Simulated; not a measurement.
# Ga2Au2Li3, ωPBEh: a self-consistent calculation at fixed positions

Program: an electronic-structure code (development build), plane waves with its own PAW datasets. The cell is a crystal's, with a point defect. It was generated, and needn't be a real material.

## Input

Lengths are in Å, energies in eV and positions fractional. Keys for the starting density, mixing and convergence are left out.

```yaml
crystal:
  lattice:
    - [-3.025228, 6.060396, 3.072394]
    - [3.031117, -0.008534, 3.095351]
    - [3.029837, 3.036129, -0.007253]
  atoms:
    - { symbol: Ga, position: [0.998812, 0.053837, 0.986855] }
    - { symbol: Ga, position: [0.514667, 0.619062, 0.953898] }
    - { symbol: Au, position: [0.330829, 0.081686, 0.709104] }
    - { symbol: Au, position: [0.867322, 0.584253, 0.732671] }
    - { symbol: Li, position: [0.774427, 0.224707, 0.518675] }
    - { symbol: Li, position: [0.112585, 0.297338, 0.297751] }
    - { symbol: Li, position: [0.603102, 0.930048, 0.219399] }
kpoints:
  mp_grid: { grid: [2, 3, 3], shift: [0, 0, 0] }
magnetization:
  spin_polarized: false
scf:
  occupations: { method: fermi_dirac, width: 0.0183 }
hamiltonian:
  pseudopotentials: { kind: paw }
  xc: wpbeh
basis:
  ecutwfc: 420
```

## Result

The hybrid ran on the mesh above. Its free energy and density were then corrected to a 3×5×5 mesh, by adding the change that a PBE run showed between the two meshes.

- Free energy: -34464.2222 eV per cell, -4923.4603 eV per atom (its zero depends on the PAW datasets)
- Valence electrons: 73
- k-points at the start of the run: 10
- Spin: not polarised

Electrons near each atom are the smooth valence density's integral over a sphere (radii in Å: Ga 1.40, Au 1.40, Li 1.40). The spheres may overlap, only waves up to 11 Å⁻¹ are summed, and the values aren't ionic charges.

| Atom | Electrons |
|---|---|
| Ga 1 | 12.36 |
| Ga 2 | 12.12 |
| Au 3 | 17.96 |
| Au 4 | 18.06 |
| Li 5 | 3.14 |
| Li 6 | 2.91 |
| Li 7 | 2.88 |

Long-wave Fourier components of the smooth valence density, as its integral over the cell times exp(-iG·r), in electrons:

| h k l | d, Å | Re | Im |
|---|---|---|---|
| 1 0 0 | 7.030 | 3.61 | 1.36 |
| 0 1 0 | 3.724 | 3.92 | 0.48 |
| 1 0 1 | 3.672 | 0.92 | 2.36 |
| 0 1 1 | 3.661 | -1.93 | 4.23 |
| 1 -1 0 | 3.532 | 12.2 | -12.7 |
| 0 0 1 | 3.530 | 12.1 | 26.0 |
| 1 1 1 | 3.519 | 30.3 | -24.7 |
| 2 0 0 | 3.515 | 9.99 | 19.5 |
| 1 1 0 | 3.093 | -8.34 | -20.4 |
| 2 0 1 | 3.035 | -3.33 | -10.5 |
| 1 -1 -1 | 3.029 | -7.07 | 11.6 |
| 1 0 -1 | 2.808 | -0.73 | 0.67 |
| 2 1 1 | 2.803 | 0.63 | -5.03 |
| 2 -1 0 | 2.788 | -1.88 | -7.71 |

This state isn't known to be the ground state.
